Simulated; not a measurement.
# SbNi2Li3O6, a composed functional: a self-consistent calculation at fixed positions

Program: an electronic-structure code (development build), plane waves with its own PAW datasets. The cell is a slab in vacuum. It was generated, and needn't be a real material.

## Input

Lengths are in Å, energies in eV and positions fractional. Keys for the starting density, mixing and convergence are left out.

```yaml
crystal:
  lattice:
    - [8.699618, 0.0, 0.0]
    - [-0.140695, -5.281485, 0.0]
    - [0.0, 0.0, 18.46266433]
  atoms:
    - { symbol: Sb, position: [0.883203, 0.031573, 0.46038859] }
    - { symbol: Ni, position: [0.211852, 0.037976, 0.46399947], spin: 2.0 }
    - { symbol: Ni, position: [0.544487, 0.029113, 0.46525398], spin: 2.0 }
    - { symbol: Li, position: [0.047768, 0.520416, 0.4699631] }
    - { symbol: Li, position: [0.702083, 0.52823, 0.46705651] }
    - { symbol: Li, position: [0.376868, 0.536871, 0.47061361] }
    - { symbol: O, position: [0.375735, 0.882499, 0.53961141] }
    - { symbol: O, position: [0.890791, 0.337054, 0.53087494] }
    - { symbol: O, position: [0.042673, 0.872485, 0.53196445] }
    - { symbol: O, position: [0.550579, 0.352844, 0.53348352] }
    - { symbol: O, position: [0.212617, 0.351163, 0.53341956] }
    - { symbol: O, position: [0.719733, 0.887048, 0.52897719] }
kpoints:
  mp_grid: { grid: [2, 4, 1], shift: [0.5, 0.5, 0.0] }
magnetization:
  spin_polarized: true
scf:
  occupations: { method: fermi_dirac }
hamiltonian:
  pseudopotentials: { kind: paw }
  xc: { exchange: { rpbe: 0.48, rpw86: 0.52 }, correlation: lda }
efield:
  axis: 3
  dipole_correction: true
basis:
  ecutwfc: 420
```

## Result

- Free energy: -22436.3943 eV per cell, -1869.6995 eV per atom (its zero depends on the PAW datasets)
- Energy extrapolated to zero smearing: -22436.2744 eV per cell
- Valence electrons: 96
- k-points at the start of the run: 4
- Spin: collinear
- Total spin moment of the cell: about 5.9 μB

Electrons near each atom are the smooth valence density's integral over a sphere (radii in Å: Sb 1.40, Ni 1.38, Li 1.40, O 0.95). The spheres may overlap, only waves up to 11 Å⁻¹ are summed, and the values aren't ionic charges. The spin moments are the program's own, from other spheres that don't overlap.

| Atom | Electrons | Spin moment, μB |
|---|---|---|
| Sb 1 | 13.26 | 0.00 |
| Ni 2 | 17.22 | 1.09 |
| Ni 3 | 17.21 | 1.11 |
| Li 4 | 2.97 | 0.00 |
| Li 5 | 2.80 | 0.00 |
| Li 6 | 2.76 | 0.00 |
| O 7 | 5.30 | 0.86 |
| O 8 | 5.47 | 0.26 |
| O 9 | 5.46 | 0.29 |
| O 10 | 5.33 | 0.83 |
| O 11 | 5.33 | 0.84 |
| O 12 | 5.50 | 0.22 |

Long-wave Fourier components of the smooth valence density, as the integral over the cell of the density times exp(-iG·r), in electrons:

| h k l | d, Å | Re | Im |
|---|---|---|---|
| 0 0 1 | 18.463 | -92.6 | -5.37 |
| 0 0 2 | 9.231 | 83.1 | 9.91 |
| 1 0 0 | 8.697 | -1.65 | -2.92 |
| 1 0 1 | 7.867 | 1.62 | 2.98 |
| 1 0 -1 | 7.867 | 1.77 | 2.76 |
| 1 0 2 | 6.330 | -1.50 | -3.06 |
| 1 0 -2 | 6.330 | -2.09 | -2.31 |
| 0 0 3 | 6.154 | -69.0 | -13.2 |
| 0 1 0 | 5.282 | 39.3 | -10.3 |
| 0 1 1 | 5.078 | -39.2 | 1.81 |
| 0 1 -1 | 5.078 | -36.3 | 18.0 |
| 1 0 3 | 5.024 | 1.10 | 3.22 |
| 1 0 -3 | 5.024 | 2.59 | 1.43 |
| 0 0 4 | 4.616 | 52.3 | 15.1 |

This state isn't known to be the ground state.
